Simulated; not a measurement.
# K2NaCrF6, a composed functional: a self-consistent calculation at fixed positions

Program: an electronic-structure code (development build), plane waves with its own PAW datasets. The cell is a known structure type with other elements put in, at an estimated volume. It was generated, and needn't be a real material.

## Input

Lengths are in Å, energies in eV and positions fractional. Keys for the starting density, mixing and convergence are left out.

```yaml
crystal:
  lattice:
    - [0.0, 4.02743565, 4.02743565]
    - [4.02743565, 0.0, 4.02743565]
    - [4.02743565, 4.02743565, 0.0]
  atoms:
    - { symbol: K, position: [0.25, 0.25, 0.25] }
    - { symbol: K, position: [0.75, 0.75, 0.75] }
    - { symbol: Na, position: [0.5, 0.5, 0.5] }
    - { symbol: Cr, position: [0.0, 0.0, 0.0] }
    - { symbol: F, position: [0.7775, 0.2225, 0.2225] }
    - { symbol: F, position: [0.2225, 0.7775, 0.2225] }
    - { symbol: F, position: [0.2225, 0.7775, 0.7775] }
    - { symbol: F, position: [0.7775, 0.2225, 0.7775] }
    - { symbol: F, position: [0.2225, 0.2225, 0.7775] }
    - { symbol: F, position: [0.7775, 0.7775, 0.2225] }
kpoints:
  mp_grid: { grid: [4, 4, 4], shift: [0.0, 0.0, 0.0] }
magnetization:
  spin_polarized: false
scf:
  occupations: { method: fermi_dirac, width: 0.0396 }
  lower_state_search: "off"
hamiltonian:
  pseudopotentials: { kind: paw }
  xc:
    exchange: { pbe: { weight: 1.0, kappa: 1.187, mu: 0.2509 } }
    correlation: { pbe: { weight: 1.0, beta: 0.0726 } }
basis:
  ecutwfc: 420
```

## Result

- Free energy: -12861.5577 eV per cell, -1286.1558 eV per atom (its zero depends on the PAW datasets)
- Energy extrapolated to zero smearing: -12861.4902 eV per cell
- Valence electrons: 83
- k-points at the start of the run: 8
- Spin: not polarised

Electrons near each atom are the smooth valence density's integral over a sphere (radii in Å: K 1.40, Na 1.40, Cr 1.40, F 0.96). The spheres may overlap, only waves up to 11 Å⁻¹ are summed, and the values aren't ionic charges.

| Atom | Electrons |
|---|---|
| K 1 | 7.85 |
| K 2 | 7.85 |
| Na 3 | 8.54 |
| Cr 4 | 16.08 |
| F 5 | 6.80 |
| F 6 | 6.80 |
| F 7 | 6.80 |
| F 8 | 6.80 |
| F 9 | 6.80 |
| F 10 | 6.80 |

Long-wave Fourier components of the smooth valence density, as its integral over the cell times exp(-iG·r), in electrons:

| h k l | d, Å | Re | Im |
|---|---|---|---|
| 0 0 1 | 4.651 | 10.4 | 0.00 |
| 0 1 0 | 4.651 | 10.4 | 0.00 |
| 1 0 0 | 4.651 | 10.4 | 0.00 |
| 1 1 1 | 4.651 | 10.4 | 0.00 |
| 0 1 1 | 4.027 | 18.8 | 0.00 |
| 1 0 1 | 4.027 | 18.8 | 0.00 |
| 1 1 0 | 4.027 | 18.8 | 0.00 |
| 0 1 -1 | 2.848 | 15.7 | 0.00 |
| 1 0 -1 | 2.848 | 15.7 | 0.00 |
| 1 1 2 | 2.848 | 15.7 | 0.00 |
| 1 2 1 | 2.848 | 15.7 | 0.00 |
| 1 -1 0 | 2.848 | 15.7 | 0.00 |
| 2 1 1 | 2.848 | 15.7 | 0.00 |
| 0 1 2 | 2.429 | 0.49 | 0.00 |

This state isn't known to be the ground state.
